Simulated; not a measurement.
# CaSnB2P6, a composed functional: a self-consistent calculation at fixed positions

Program: an electronic-structure code (development build), plane waves with its own PAW datasets. The cell is a known structure type with other elements put in, at an estimated volume. It was generated, and needn't be a real material.

## Input

Lengths are in Å, energies in eV and positions fractional. Keys for the starting density, mixing and convergence are left out.

```yaml
crystal:
  lattice:
    - [2.84899, 4.934594, 0.0]
    - [-2.84899, 4.934594, 0.0]
    - [-2.84899, 1.644861, 6.286779]
  atoms:
    - { symbol: Ca, position: [0.0, 0.0, 0.0] }
    - { symbol: Sn, position: [0.5, 0.0, 0.5] }
    - { symbol: B, position: [0.2395, 0.521, 0.7185] }
    - { symbol: B, position: [0.7605, 0.479, 0.2815] }
    - { symbol: P, position: [0.508, 0.219, 0.7251] }
    - { symbol: P, position: [0.273, 0.7829, 0.7251] }
    - { symbol: P, position: [0.9441, 0.5479, 0.7251] }
    - { symbol: P, position: [0.492, 0.781, 0.2749] }
    - { symbol: P, position: [0.727, 0.2171, 0.2749] }
    - { symbol: P, position: [0.0559, 0.4521, 0.2749] }
kpoints:
  mp_grid: { grid: [2, 3, 2], shift: [0, 0, 0] }
magnetization:
  spin_polarized: false
scf:
  occupations: { method: fermi_dirac }
hamiltonian:
  pseudopotentials: { kind: paw }
  xc:
    exchange: pbe
    correlation: pbe
    exx: { coeff: 0.286, omega: 0.247 }
basis:
  ecutwfc: 420
```

## Result

The hybrid ran on the mesh above. Its free energy and density were then corrected to a 4×4×3 mesh, by adding the change that a PBE run showed between the two meshes.

- Free energy: -12684.6081 eV per cell, -1268.4608 eV per atom (its zero depends on the PAW datasets)
- Valence electrons: 60
- k-points at the start of the run: 8
- Spin: not polarised

Electrons near each atom are the smooth valence density's integral over a sphere (radii in Å: Ca 1.40, Sn 1.40, B 1.15, P 1.39). The spheres may overlap, only waves up to 11 Å⁻¹ are summed, and the values aren't ionic charges.

| Atom | Electrons |
|---|---|
| Ca 1 | 8.57 |
| Sn 2 | 12.89 |
| B 3 | 4.32 |
| B 4 | 4.32 |
| P 5 | 5.00 |
| P 6 | 5.01 |
| P 7 | 5.01 |
| P 8 | 5.00 |
| P 9 | 5.01 |
| P 10 | 5.01 |

Long-wave Fourier components of the smooth valence density, as its integral over the cell times exp(-iG·r), in electrons:

| h k l | d, Å | Re | Im |
|---|---|---|---|
| 0 0 1 | 6.287 | -8.29 | 0.00 |
| 1 0 0 | 4.774 | -4.31 | 0.00 |
| 0 1 1 | 4.774 | -4.32 | 0.00 |
| 1 1 0 | 4.774 | -4.32 | 0.00 |
| 1 0 -1 | 4.372 | 9.97 | 0.00 |
| 0 1 0 | 4.372 | 9.96 | 0.00 |
| 1 1 1 | 4.372 | 9.97 | 0.00 |
| 0 1 2 | 3.409 | 21.3 | 0.00 |
| 1 0 1 | 3.409 | 21.3 | 0.00 |
| 1 1 -1 | 3.409 | 21.3 | 0.00 |
| 0 0 2 | 3.143 | 0.32 | 0.00 |
| 1 0 -2 | 2.997 | -0.27 | 0.00 |
| 0 1 -1 | 2.997 | -0.27 | 0.00 |
| 1 1 2 | 2.997 | -0.28 | 0.00 |

This state isn't known to be the ground state.
